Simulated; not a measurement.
# Al2LaS2, HSE06: a self-consistent calculation at fixed positions

Program: an electronic-structure code (development build), plane waves with its own PAW datasets. The cell is a known structure type with other elements put in, at an estimated volume. It was generated, and needn't be a real material.

## Input

Lengths are in Å, energies in eV and positions fractional. Keys for the starting density, mixing and convergence are left out.

```yaml
crystal:
  lattice:
    - [0.0, 4.506403, 0.0]
    - [4.506403, 0.0, 0.0]
    - [2.253201, 2.253201, -5.782622]
  atoms:
    - { symbol: Al, position: [0.75, 0.25, 0.5] }
    - { symbol: Al, position: [0.25, 0.75, 0.5] }
    - { symbol: La, position: [0.0, 0.0, 0.0] }
    - { symbol: S, position: [0.378, 0.378, 0.244] }
    - { symbol: S, position: [0.622, 0.622, 0.756] }
kpoints:
  mp_grid: { grid: [3, 3, 2], shift: [0, 0, 0] }
magnetization:
  spin_polarized: false
scf:
  occupations: { method: fermi_dirac }
hamiltonian:
  pseudopotentials: { kind: paw }
  xc: hse06
basis:
  ecutwfc: 420
```

## Result

The hybrid ran on the mesh above. Its free energy and density were then corrected to a 4×4×3 mesh, by adding the change that a PBE run showed between the two meshes.

- Free energy: -9136.2053 eV per cell, -1827.2411 eV per atom (its zero depends on the PAW datasets)
- Valence electrons: 29
- k-points at the start of the run: 8
- Spin: not polarised

Electrons near each atom are the smooth valence density's integral over a sphere (radii in Å: Al 1.40, La 1.40, S 1.32). The spheres may overlap, only waves up to 11 Å⁻¹ are summed, and the values aren't ionic charges.

| Atom | Electrons |
|---|---|
| Al 1 | 1.84 |
| Al 2 | 1.84 |
| La 3 | 8.04 |
| S 4 | 5.23 |
| S 5 | 5.23 |

Long-wave Fourier components of the smooth valence density, as its integral over the cell times exp(-iG·r), in electrons:

| h k l | d, Å | Re | Im |
|---|---|---|---|
| 0 0 1 | 5.783 | 4.44 | 0.00 |
| 0 1 1 | 4.199 | 0.42 | 0.00 |
| 1 0 1 | 4.199 | 0.42 | 0.00 |
| 0 1 0 | 4.199 | 0.42 | 0.00 |
| 1 0 0 | 4.199 | 0.42 | 0.00 |
| 1 1 1 | 3.187 | 8.94 | 0.00 |
| 1 -1 0 | 3.187 | 8.96 | 0.00 |
| 0 1 2 | 2.929 | 7.01 | 0.00 |
| 0 1 -1 | 2.929 | 7.01 | 0.00 |
| 1 0 2 | 2.929 | 7.01 | 0.00 |
| 1 0 -1 | 2.929 | 7.01 | 0.00 |
| 0 0 2 | 2.891 | -0.60 | 0.00 |
| 1 1 0 | 2.791 | 4.17 | 0.00 |
| 1 1 2 | 2.791 | 4.17 | 0.00 |

This state isn't known to be the ground state.
